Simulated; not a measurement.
# S3YbSe, a composed functional: a self-consistent calculation at fixed positions

Program: an electronic-structure code (development build), plane waves with its own PAW datasets. The cell is a crystal's, with a point defect. It was generated, and needn't be a real material.

## Input

Lengths are in Å, energies in eV and positions fractional. Keys for the starting density, mixing and convergence are left out.

```yaml
crystal:
  lattice:
    - [4.739574, -0.052117, 0.024611]
    - [-0.052117, 4.765744, 0.008314]
    - [0.024611, 0.008314, 4.697358]
  atoms:
    - { symbol: S, position: [0.962389, 0.493249, 0.474042] }
    - { symbol: S, position: [0.462814, 0.017218, 0.496214] }
    - { symbol: S, position: [0.518371, 0.482555, 0.051519] }
    - { symbol: Yb, position: [0.987678, 0.032983, 0.987245] }
    - { symbol: Se, position: [0.504768, 0.487175, 0.562123] }
kpoints:
  mp_grid: { grid: [4, 4, 4], shift: [0.0, 0.5, 0.0] }
magnetization:
  spin_polarized: false
scf:
  occupations: { method: fermi_dirac, width: 0.1087 }
  lower_state_search: "off"
hamiltonian:
  pseudopotentials: { kind: paw }
  xc: { exchange: { rpbe: 0.75, rpw86: 0.25 }, correlation: pbesol }
basis:
  ecutwfc: 420
```

## Result

- Free energy: -22057.6678 eV per cell, -4411.5336 eV per atom (its zero depends on the PAW datasets)
- Energy extrapolated to zero smearing: -22057.5854 eV per cell
- Valence electrons: 58
- k-points at the start of the run: 32
- Spin: not polarised

Electrons near each atom are the smooth valence density's integral over a sphere (radii in Å: S 1.32, Yb 1.40, Se 1.40). The spheres may overlap, only waves up to 11 Å⁻¹ are summed, and the values aren't ionic charges.

| Atom | Electrons |
|---|---|
| S 1 | 5.42 |
| S 2 | 5.38 |
| S 3 | 5.45 |
| Yb 4 | 21.81 |
| Se 5 | 15.40 |

Long-wave Fourier components of the smooth valence density, as its integral over the cell times exp(-iG·r), in electrons:

| h k l | d, Å | Re | Im |
|---|---|---|---|
| 0 1 0 | 4.765 | 1.92 | -6.35 |
| 1 0 0 | 4.739 | 2.26 | 2.44 |
| 0 0 1 | 4.697 | 3.13 | 4.45 |
| 1 -1 0 | 3.397 | 25.2 | 1.26 |
| 1 0 1 | 3.354 | 24.9 | -1.05 |
| 0 1 1 | 3.351 | 24.9 | -4.18 |
| 0 1 -1 | 3.339 | 23.9 | -1.03 |
| 1 1 0 | 3.324 | 25.6 | -2.98 |
| 1 0 -1 | 3.319 | 24.7 | 3.78 |
| 1 -1 1 | 2.759 | 11.8 | 10.9 |
| 1 -1 -1 | 2.746 | 12.1 | 1.38 |
| 1 1 1 | 2.726 | 12.2 | 3.16 |
| 1 1 -1 | 2.700 | 12.3 | -6.36 |
| 0 2 0 | 2.382 | 26.6 | -4.12 |

This state isn't known to be the ground state.
